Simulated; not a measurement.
# Ba2Li2Sb2, PBE with spin-orbit coupling: a self-consistent calculation at fixed positions

Program: an electronic-structure code (development build), plane waves with its own PAW datasets. The cell is a crystal's, with a point defect. It was generated, and needn't be a real material.

## Input

Lengths are in Å, energies in eV and positions fractional. Keys for the starting density, mixing and convergence are left out.

```yaml
crystal:
  lattice:
    - [4.899498, 0.018281, -0.053967]
    - [-2.433917, 4.127125, -0.005397]
    - [-0.099315, -0.068809, 8.616752]
  atoms:
    - { symbol: Ba, position: [0.998265, 0.993003, 0.009707] }
    - { symbol: Ba, position: [0.000314, 0.005096, 0.497954] }
    - { symbol: Li, position: [0.665657, 0.335318, 0.250037] }
    - { symbol: Sb, position: [0.341931, 0.671199, 0.746383] }
    - { symbol: Li, position: [0.34558, 0.679631, 0.251127] }
    - { symbol: Sb, position: [0.671732, 0.338545, 0.745285] }
kpoints:
  mp_grid: { grid: [4, 4, 2], shift: [0.0, 0.5, 0.0] }
magnetization:
  noncollinear: true
  spin_orbit: true
scf:
  occupations: { method: gaussian, width: 0.0612 }
hamiltonian:
  pseudopotentials: { kind: paw_fr }
  xc: pbe
basis:
  ecutwfc: 420
```

## Result

- Free energy: -25292.7288 eV per cell, -4215.4548 eV per atom (its zero depends on the PAW datasets)
- Energy extrapolated to zero smearing: -25292.7262 eV per cell
- Valence electrons: 56
- k-points at the start of the run: 16
- Spin: spinor wavefunctions, with every site's spin moment under 0.01 μB

Electrons near each atom are the smooth valence density's integral over a sphere (radii in Å: Ba 1.40, Li 1.40, Sb 1.40). The spheres may overlap, only waves up to 11 Å⁻¹ are summed, and the values aren't ionic charges.

| Atom | Electrons |
|---|---|
| Ba 1 | 7.40 |
| Ba 2 | 7.41 |
| Li 3 | 2.60 |
| Sb 4 | 13.26 |
| Li 5 | 2.60 |
| Sb 6 | 13.26 |

Long-wave Fourier components of the smooth valence density, as the integral over the cell of the density times exp(-iG·r), in electrons:

| h k l | d, Å | Re | Im |
|---|---|---|---|
| 0 0 1 | 8.614 | -0.77 | 21.7 |
| 0 0 2 | 4.307 | -15.8 | -1.69 |
| 1 0 0 | 4.228 | -2.73 | 0.63 |
| 1 -1 0 | 4.201 | -2.11 | 0.09 |
| 0 1 0 | 4.136 | -2.36 | 0.50 |
| 1 0 -1 | 3.838 | 0.65 | 8.94 |
| 1 -1 -1 | 3.793 | 0.42 | 8.35 |
| 1 -1 1 | 3.760 | 0.10 | -8.78 |
| 1 0 1 | 3.755 | -0.11 | -8.79 |
| 0 1 -1 | 3.751 | 0.49 | 9.29 |
| 0 1 1 | 3.706 | 0.04 | -8.38 |
| 1 0 -2 | 3.060 | 18.0 | -0.55 |
| 1 -1 -2 | 3.025 | 17.5 | -0.21 |
| 0 1 -2 | 3.007 | 17.5 | -0.45 |

This state isn't known to be the ground state.
